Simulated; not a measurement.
# H4SnHgCu2, a composed functional: a self-consistent calculation at fixed positions

Program: an electronic-structure code (development build), plane waves with its own PAW datasets. The cell is a known structure type with other elements put in, at an estimated volume. It was generated, and needn't be a real material.

## Input

Lengths are in Å, energies in eV and positions fractional. Keys for the starting density, mixing and convergence are left out.

```yaml
crystal:
  lattice:
    - [0.0, 4.859727, 0.0]
    - [4.859727, 0.0, 0.0]
    - [2.429864, 2.429864, -4.668298]
  atoms:
    - { symbol: H, position: [0.4, 0.4, 0.7358] }
    - { symbol: H, position: [0.6, 0.1358, 0.2642] }
    - { symbol: H, position: [0.8642, 0.8642, 0.7358] }
    - { symbol: H, position: [0.1358, 0.6, 0.2642] }
    - { symbol: Sn, position: [0.5, 0.5, 0.0] }
    - { symbol: Hg, position: [0.0, 0.0, 0.0] }
    - { symbol: Cu, position: [0.75, 0.25, 0.5] }
    - { symbol: Cu, position: [0.25, 0.75, 0.5] }
kpoints:
  mp_grid: { grid: [4, 4, 4], shift: [0.0, 0.0, 0.0] }
magnetization:
  spin_polarized: false
scf:
  occupations: { method: fermi_dirac }
  lower_state_search: "off"
hamiltonian:
  pseudopotentials: { kind: paw }
  xc: { exchange: { rpw86: 0.39, b88: 0.61 }, correlation: pbesol }
basis:
  ecutwfc: 420
```

## Result

- Free energy: -33305.4011 eV per cell, -4163.1751 eV per atom (its zero depends on the PAW datasets)
- Energy extrapolated to zero smearing: -33305.3545 eV per cell
- Valence electrons: 76
- k-points at the start of the run: 13
- Spin: not polarised

Electrons near each atom are the smooth valence density's integral over a sphere (radii in Å: H 0.66, Sn 1.40, Hg 1.40, Cu 1.40). The spheres may overlap, only waves up to 11 Å⁻¹ are summed, and the values aren't ionic charges.

| Atom | Electrons |
|---|---|
| H 1 | 0.60 |
| H 2 | 0.60 |
| H 3 | 0.60 |
| H 4 | 0.60 |
| Sn 5 | 12.22 |
| Hg 6 | 18.59 |
| Cu 7 | 18.12 |
| Cu 8 | 18.12 |

Long-wave Fourier components of the smooth valence density, as its integral over the cell times exp(-iG·r), in electrons:

| h k l | d, Å | Re | Im |
|---|---|---|---|
| 0 0 1 | 4.668 | -6.98 | 0.00 |
| 0 1 0 | 4.311 | 5.10 | 0.00 |
| 1 0 0 | 4.311 | 5.10 | 0.00 |
| 1 0 1 | 4.311 | 5.10 | 0.00 |
| 0 1 1 | 4.311 | 5.10 | 0.00 |
| 1 1 1 | 3.436 | -7.79 | 0.00 |
| 1 -1 0 | 3.436 | -7.79 | 0.00 |
| 1 1 0 | 2.767 | 47.2 | 2.47 |
| 1 1 2 | 2.767 | 47.2 | -2.47 |
| 1 -1 1 | 2.767 | 47.2 | 2.47 |
| 1 -1 -1 | 2.767 | 47.2 | -2.47 |
| 0 1 -1 | 2.621 | 4.07 | 0.00 |
| 1 0 2 | 2.621 | 4.07 | 0.00 |
| 0 1 2 | 2.621 | 4.07 | 0.00 |

This state isn't known to be the ground state.
